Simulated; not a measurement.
# MgC, PBE0: a self-consistent calculation at fixed positions

Program: an electronic-structure code (development build), plane waves with its own PAW datasets. The system is an isolated atom, molecule or cluster in a periodic box.

## Input

Lengths are in Å, energies in eV and positions fractional. Keys for the starting density, mixing and convergence are left out.

```yaml
crystal:
  lattice:
    - [11.807848, 0.0, 0.0]
    - [0.0, 11.807848, 0.0]
    - [0.0, 0.0, 11.807848]
  atoms:
    - { symbol: Mg, position: [0.5, 0.5, 0.41748084], spin: 1.0 }
    - { symbol: C, position: [0.5, 0.5, 0.58251916], spin: 1.0 }
kpoints:
  mp_grid: { grid: [1, 1, 1], shift: [0, 0, 0] }
magnetization:
  spin_polarized: true
scf:
  occupations: { method: fermi_dirac }
hamiltonian:
  pseudopotentials: { kind: paw }
  xc: pbe0
basis:
  ecutwfc: 420
```

## Result

- Free energy: -2167.6833 eV per cell, -1083.8417 eV per atom (its zero depends on the PAW datasets)
- Valence electrons: 14
- k-points at the start of the run: 1
- Spin: collinear
- Total spin moment of the cell: about 2.0 μB

Electrons near each atom are the smooth valence density's integral over a sphere (radii in Å: Mg 1.40, C 1.06). The spheres may overlap, only waves up to 11 Å⁻¹ are summed, and the values aren't ionic charges. The spin moments are the program's own, from other spheres that don't overlap.

| Atom | Electrons | Spin moment, μB |
|---|---|---|
| Mg 1 | 8.97 | -0.02 |
| C 2 | 3.21 | 1.34 |

Long-wave Fourier components of the smooth valence density, as its integral over the cell times exp(-iG·r), in electrons:

| h k l | d, Å | Re | Im |
|---|---|---|---|
| 0 0 1 | 11.808 | -11.7 | -2.57 |
| 0 1 0 | 11.808 | -13.5 | 0.00 |
| 1 0 0 | 11.808 | -13.5 | 0.00 |
| 0 1 1 | 8.349 | 11.3 | 2.54 |
| 0 1 -1 | 8.349 | 11.3 | -2.54 |
| 1 0 1 | 8.349 | 11.3 | 2.54 |
| 1 0 -1 | 8.349 | 11.3 | -2.54 |
| 1 1 0 | 8.349 | 13.1 | 0.00 |
| 1 -1 0 | 8.349 | 13.1 | 0.00 |
| 1 1 1 | 6.817 | -11.0 | -2.52 |
| 1 1 -1 | 6.817 | -11.0 | 2.52 |
| 1 -1 1 | 6.817 | -11.0 | -2.52 |
| 1 -1 -1 | 6.817 | -11.0 | 2.52 |
| 0 0 2 | 5.904 | 6.22 | 4.20 |

This state isn't known to be the ground state.
